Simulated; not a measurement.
# Lu2Br2O2, HSE06: a self-consistent calculation at fixed positions

Program: an electronic-structure code (development build), plane waves with its own PAW datasets. The cell is strained, with displaced atoms. It was generated, and needn't be a real material.

## Input

Lengths are in Å, energies in eV and positions fractional. Keys for the starting density, mixing and convergence are left out.

```yaml
crystal:
  lattice:
    - [3.747878, 0.046462, 0.134268]
    - [0.046462, 3.705726, 0.017288]
    - [0.297952, 0.038364, 7.975848]
  atoms:
    - { symbol: Lu, position: [0.762559, 0.736475, 0.360958] }
    - { symbol: Lu, position: [0.259246, 0.259866, 0.630927] }
    - { symbol: Br, position: [0.25282, 0.225578, 0.174962] }
    - { symbol: Br, position: [0.750398, 0.774333, 0.845388] }
    - { symbol: O, position: [0.722465, 0.266107, 0.511816] }
    - { symbol: O, position: [0.270421, 0.755893, 0.484854] }
kpoints:
  mp_grid: { grid: [3, 3, 2], shift: [0, 0, 0] }
magnetization:
  spin_polarized: false
scf:
  occupations: { method: fermi_dirac }
hamiltonian:
  pseudopotentials: { kind: paw }
  xc: hse06
basis:
  ecutwfc: 420
```

## Result

The hybrid ran on the mesh above. Its free energy and density were then corrected to a 5×5×3 mesh, by adding the change that a PBE run showed between the two meshes.

- Free energy: -36180.8603 eV per cell, -6030.1434 eV per atom (its zero depends on the PAW datasets)
- Valence electrons: 76
- k-points at the start of the run: 10
- Spin: not polarised

Electrons near each atom are the smooth valence density's integral over a sphere (radii in Å: Lu 1.40, Br 1.40, O 0.95). The spheres may overlap, only waves up to 11 Å⁻¹ are summed, and the values aren't ionic charges.

| Atom | Electrons |
|---|---|
| Lu 1 | 23.17 |
| Lu 2 | 23.27 |
| Br 3 | 6.19 |
| Br 4 | 6.14 |
| O 5 | 5.92 |
| O 6 | 5.89 |

Long-wave Fourier components of the smooth valence density, as its integral over the cell times exp(-iG·r), in electrons:

| h k l | d, Å | Re | Im |
|---|---|---|---|
| 0 0 1 | 7.960 | -36.1 | -1.29 |
| 0 0 2 | 3.980 | 1.45 | 0.53 |
| 1 0 0 | 3.739 | -1.16 | -0.07 |
| 0 1 0 | 3.705 | -1.90 | -0.01 |
| 1 0 1 | 3.484 | 21.8 | -0.69 |
| 0 1 1 | 3.369 | 24.8 | 1.35 |
| 0 1 -1 | 3.348 | -19.5 | 0.81 |
| 1 0 -1 | 3.293 | -19.1 | 2.91 |
| 1 0 2 | 2.830 | -37.4 | 1.19 |
| 0 1 2 | 2.723 | -38.0 | -1.34 |
| 0 1 -2 | 2.701 | 37.0 | -0.92 |
| 1 1 0 | 2.665 | -27.8 | 1.46 |
| 0 0 3 | 2.653 | 14.0 | 2.62 |
| 1 0 -2 | 2.631 | 32.3 | -3.30 |

This state isn't known to be the ground state.
